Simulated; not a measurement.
# Mg2Mn4O8, a composed functional: a self-consistent calculation at fixed positions

Program: an electronic-structure code (development build), plane waves with its own PAW datasets. The cell is strained, with displaced atoms. It was generated, and needn't be a real material.

## Input

Lengths are in Å, energies in eV and positions fractional. Keys for the starting density, mixing and convergence are left out.

```yaml
crystal:
  lattice:
    - [0.052822, 5.805952, -0.024286]
    - [5.835628, 0.052822, 0.018458]
    - [2.929264, 2.949072, -4.726863]
  atoms:
    - { symbol: Mg, position: [0.990859, 0.993493, 0.99889] }
    - { symbol: Mg, position: [0.741159, 0.253969, 0.50144] }
    - { symbol: Mn, position: [0.878447, 0.62681, 0.747916] }
    - { symbol: Mn, position: [0.376246, 0.630133, 0.246268] }
    - { symbol: Mn, position: [0.384133, 0.61228, 0.752939] }
    - { symbol: Mn, position: [0.380892, 0.138589, 0.23223] }
    - { symbol: O, position: [0.624756, 0.377973, 0.242118] }
    - { symbol: O, position: [0.131887, 0.369912, 0.751706] }
    - { symbol: O, position: [0.136028, 0.374814, 0.241008] }
    - { symbol: O, position: [0.133672, 0.862626, 0.748973] }
    - { symbol: O, position: [0.131388, 0.864453, 0.253031] }
    - { symbol: O, position: [0.625177, 0.366313, 0.759268] }
    - { symbol: O, position: [0.614291, 0.868305, 0.270067] }
    - { symbol: O, position: [0.623785, 0.871328, 0.744083] }
kpoints:
  mp_grid: { grid: [4, 4, 4], shift: [0.5, 0.0, 0.0] }
magnetization:
  spin_polarized: false
scf:
  occupations: { method: gaussian, width: 0.1631 }
  lower_state_search: "off"
hamiltonian:
  pseudopotentials: { kind: paw }
  xc: { exchange: slater, correlation: pbe }
basis:
  ecutwfc: 420
```

## Result

- Free energy: -23413.1447 eV per cell, -1672.3675 eV per atom (its zero depends on the PAW datasets)
- Energy extrapolated to zero smearing: -23412.9573 eV per cell
- Valence electrons: 128
- k-points at the start of the run: 32
- Spin: not polarised

Electrons near each atom are the smooth valence density's integral over a sphere (radii in Å: Mg 1.40, Mn 1.40, O 0.95). The spheres may overlap, only waves up to 11 Å⁻¹ are summed, and the values aren't ionic charges.

| Atom | Electrons |
|---|---|
| Mg 1 | 10.15 |
| Mg 2 | 10.20 |
| Mn 3 | 14.52 |
| Mn 4 | 14.61 |
| Mn 5 | 14.66 |
| Mn 6 | 14.62 |
| O 7 | 5.56 |
| O 8 | 5.54 |
| O 9 | 5.55 |
| O 10 | 5.55 |
| O 11 | 5.55 |
| O 12 | 5.58 |
| O 13 | 5.56 |
| O 14 | 5.55 |

Long-wave Fourier components of the smooth valence density, as its integral over the cell times exp(-iG·r), in electrons:

| h k l | d, Å | Re | Im |
|---|---|---|---|
| 0 1 0 | 4.979 | -11.4 | 9.33 |
| 1 0 1 | 4.965 | -10.5 | 8.61 |
| 0 1 1 | 4.950 | -9.33 | -11.0 |
| 1 0 0 | 4.928 | -11.8 | -9.38 |
| 0 0 1 | 4.724 | 1.70 | 0.27 |
| 1 1 1 | 4.153 | 0.07 | 0.65 |
| 1 -1 0 | 4.078 | 1.11 | -0.56 |
| 1 1 2 | 3.121 | 14.2 | 1.66 |
| 1 1 0 | 3.117 | 14.4 | 2.50 |
| 1 -1 1 | 3.103 | 14.6 | 0.11 |
| 1 -1 -1 | 3.071 | 14.2 | -1.51 |
| 0 2 1 | 2.917 | 13.9 | 1.65 |
| 2 0 1 | 2.902 | 14.0 | 3.29 |
| 0 1 -1 | 2.779 | 19.8 | 18.9 |

This state isn't known to be the ground state.
